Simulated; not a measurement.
# ZnAl2Se4, r2SCAN: a self-consistent calculation at fixed positions

Program: an electronic-structure code (development build), plane waves with its own PAW datasets. The cell is disordered. It was generated, and needn't be a real material.

## Input

Lengths are in Å, energies in eV and positions fractional. Keys for the starting density, mixing and convergence are left out.

```yaml
crystal:
  lattice:
    - [5.440696, 0.033761, -0.153732]
    - [0.26642, 5.326597, -1.941565]
    - [0.723448, 4.264664, 4.28003]
  atoms:
    - { symbol: Zn, position: [0.628074, 0.802164, 0.87123] }
    - { symbol: Al, position: [0.46488, 0.797729, 0.428051] }
    - { symbol: Se, position: [0.973843, 0.974549, 0.269182] }
    - { symbol: Se, position: [0.742989, 0.324302, 0.47484] }
    - { symbol: Se, position: [0.115975, 0.556774, 0.887851] }
    - { symbol: Se, position: [0.575977, 0.258321, 0.972919] }
    - { symbol: Al, position: [0.167291, 0.110855, 0.762348] }
kpoints:
  mp_grid: { grid: [4, 4, 4], shift: [0.0, 0.0, 0.5] }
magnetization:
  spin_polarized: false
scf:
  occupations: { method: fermi_dirac }
  lower_state_search: "off"
hamiltonian:
  pseudopotentials: { kind: paw }
  xc: r2scan
basis:
  ecutwfc: 500
```

## Result

- Free energy: -26316.8342 eV per cell, -3759.5477 eV per atom (its zero depends on the PAW datasets)
- Energy extrapolated to zero smearing: -26316.7566 eV per cell
- Valence electrons: 82
- k-points at the start of the run: 32
- Spin: not polarised

Electrons near each atom are the smooth valence density's integral over a sphere (radii in Å: Zn 1.40, Al 1.40, Se 1.40). The spheres may overlap, only waves up to 11 Å⁻¹ are summed, and the values aren't ionic charges.

| Atom | Electrons |
|---|---|
| Zn 1 | 10.89 |
| Al 2 | 1.58 |
| Se 3 | 14.81 |
| Se 4 | 14.75 |
| Se 5 | 14.79 |
| Se 6 | 14.78 |
| Al 7 | 1.56 |

Long-wave Fourier components of the smooth valence density, as the integral over the cell of the density times exp(-iG·r), in electrons:

| h k l | d, Å | Re | Im |
|---|---|---|---|
| 0 0 1 | 5.495 | 14.8 | 3.86 |
| 1 0 0 | 5.413 | 3.20 | 19.0 |
| 0 1 0 | 5.143 | -1.23 | -8.75 |
| 0 1 1 | 4.923 | -10.0 | -10.2 |
| 1 0 1 | 4.031 | -4.15 | -20.6 |
| 1 1 1 | 3.830 | -19.0 | -0.95 |
| 1 1 0 | 3.768 | 14.6 | 14.7 |
| 1 0 -1 | 3.702 | -12.3 | 3.41 |
| 1 -1 0 | 3.690 | -10.3 | -3.99 |
| 1 -1 -1 | 3.479 | 5.94 | 17.7 |
| 0 1 -1 | 3.153 | 2.79 | 21.5 |
| 0 1 2 | 3.002 | -23.3 | -26.7 |
| 0 2 1 | 2.828 | 2.14 | -19.6 |
| 1 -1 1 | 2.768 | -7.76 | -9.60 |

This state isn't known to be the ground state.
